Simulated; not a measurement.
# Sb4Ti2, PBEsol with spin-orbit coupling: a self-consistent calculation at fixed positions

Program: an electronic-structure code (development build), plane waves with its own PAW datasets. The cell matches entry 4339242 of the Crystallography Open Database, at 1.043 times its volume per atom.

## Input

Lengths are in Å, energies in eV and positions fractional. Keys for the starting density, mixing and convergence are left out.

```yaml
crystal:
  lattice:
    - [-3.377214, 3.377214, 2.950245]
    - [3.377214, -3.377214, 2.950245]
    - [3.377214, 3.377214, -2.950245]
  atoms:
    - { symbol: Sb, position: [0.65156, 0.15156, 0.80312] }
    - { symbol: Sb, position: [0.15156, 0.34844, 0.5] }
    - { symbol: Sb, position: [0.34844, 0.84844, 0.19688] }
    - { symbol: Sb, position: [0.84844, 0.65156, 0.5] }
    - { symbol: Ti, position: [0.25, 0.25, 0.0] }
    - { symbol: Ti, position: [0.75, 0.75, 0.0] }
kpoints:
  mp_grid: { grid: [4, 4, 4], shift: [0.5, 0.5, 0.5] }
magnetization:
  noncollinear: true
  spin_orbit: true
scf:
  occupations: { method: fermi_dirac, width: 0.0253 }
hamiltonian:
  pseudopotentials: { kind: paw_fr }
  xc: pbesol
basis:
  ecutwfc: 420
```

## Result

- Free energy: -30592.3989 eV per cell, -5098.7332 eV per atom (its zero depends on the PAW datasets)
- Energy extrapolated to zero smearing: -30592.3970 eV per cell
- Valence electrons: 84
- k-points at the start of the run: 11
- Spin: spinor wavefunctions, with every site's spin moment under 0.01 μB

Electrons near each atom are the smooth valence density's integral over a sphere (radii in Å: Sb 1.40, Ti 1.40). The spheres may overlap, only waves up to 11 Å⁻¹ are summed, and the values aren't ionic charges.

| Atom | Electrons |
|---|---|
| Sb 1 | 13.13 |
| Sb 2 | 13.13 |
| Sb 3 | 13.13 |
| Sb 4 | 13.13 |
| Ti 5 | 10.83 |
| Ti 6 | 10.83 |

Long-wave Fourier components of the smooth valence density, as its integral over the cell times exp(-iG·r), in electrons:

| h k l | d, Å | Re | Im |
|---|---|---|---|
| 1 -1 0 | 4.776 | 3.30 | 0.00 |
| 0 0 1 | 4.776 | 3.30 | 0.00 |
| 1 -1 -1 | 3.377 | 3.20 | 0.00 |
| 1 -1 1 | 3.377 | 3.20 | 0.00 |
| 1 1 -1 | 2.950 | 20.7 | 0.00 |
| 1 -2 0 | 2.689 | -24.8 | 0.00 |
| 2 -1 -1 | 2.689 | -24.8 | 0.00 |
| 0 1 1 | 2.689 | 24.8 | 0.00 |
| 0 1 -2 | 2.689 | -24.8 | 0.00 |
| 1 0 1 | 2.689 | -24.8 | 0.00 |
| 1 0 -2 | 2.689 | 24.8 | 0.00 |
| 1 -2 1 | 2.689 | 24.8 | 0.00 |
| 2 -1 0 | 2.689 | 24.8 | 0.00 |
| 0 2 -1 | 2.510 | -22.4 | 0.00 |

This state isn't known to be the ground state.
